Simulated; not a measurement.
# Rb, PBE: a self-consistent calculation at fixed positions

Program: an electronic-structure code (development build), plane waves with its own PAW datasets. The system is an isolated atom, molecule or cluster in a periodic box.

## Input

Lengths are in Å, energies in eV and positions fractional. Keys for the starting density, mixing and convergence are left out.

```yaml
crystal:
  lattice:
    - [7.477164, 0.0, 0.0]
    - [0.0, 7.987296, 0.0]
    - [0.0, 0.0, 8.455222]
  atoms:
    - { symbol: Rb, position: [0.257355, 0.36371, 0.849339] }
kpoints:
  mp_grid: { grid: [1, 1, 1], shift: [0.0, 0.0, 0.0] }
magnetization:
  spin_polarized: false
scf:
  occupations: { method: fermi_dirac }
  lower_state_search: "off"
hamiltonian:
  pseudopotentials: { kind: paw }
  xc: pbe
basis:
  ecutwfc: 420
```

## Result

- Free energy: -3267.0188 eV per cell, -3267.0188 eV per atom (its zero depends on the PAW datasets)
- Energy extrapolated to zero smearing: -3266.9495 eV per cell
- Valence electrons: 9
- k-points at the start of the run: 1
- Spin: not polarised

Electrons near each atom are the smooth valence density's integral over a sphere (radii in Å: Rb 1.40). The spheres may overlap, only waves up to 11 Å⁻¹ are summed, and the values aren't ionic charges.

| Atom | Electrons |
|---|---|
| Rb 1 | 7.41 |

Long-wave Fourier components of the smooth valence density, as its integral over the cell times exp(-iG·r), in electrons:

| h k l | d, Å | Re | Im |
|---|---|---|---|
| 0 0 1 | 8.455 | 4.52 | 6.27 |
| 0 1 0 | 7.987 | -4.97 | -5.73 |
| 1 0 0 | 7.477 | -0.34 | -7.40 |
| 0 1 1 | 5.806 | 1.57 | -6.65 |
| 0 1 -1 | 5.806 | -6.81 | 0.62 |
| 1 0 1 | 5.601 | 5.26 | -4.17 |
| 1 0 -1 | 5.601 | -5.62 | -3.67 |
| 1 1 0 | 5.459 | -4.80 | 4.57 |
| 1 -1 0 | 5.459 | 5.20 | 4.11 |
| 1 1 1 | 4.586 | -5.97 | -1.12 |
| 1 1 -1 | 4.586 | 0.83 | 6.01 |
| 1 -1 1 | 4.586 | -0.27 | 6.07 |
| 1 -1 -1 | 4.586 | 5.84 | -1.67 |
| 0 0 2 | 4.228 | -1.84 | 5.51 |

This state isn't known to be the ground state.
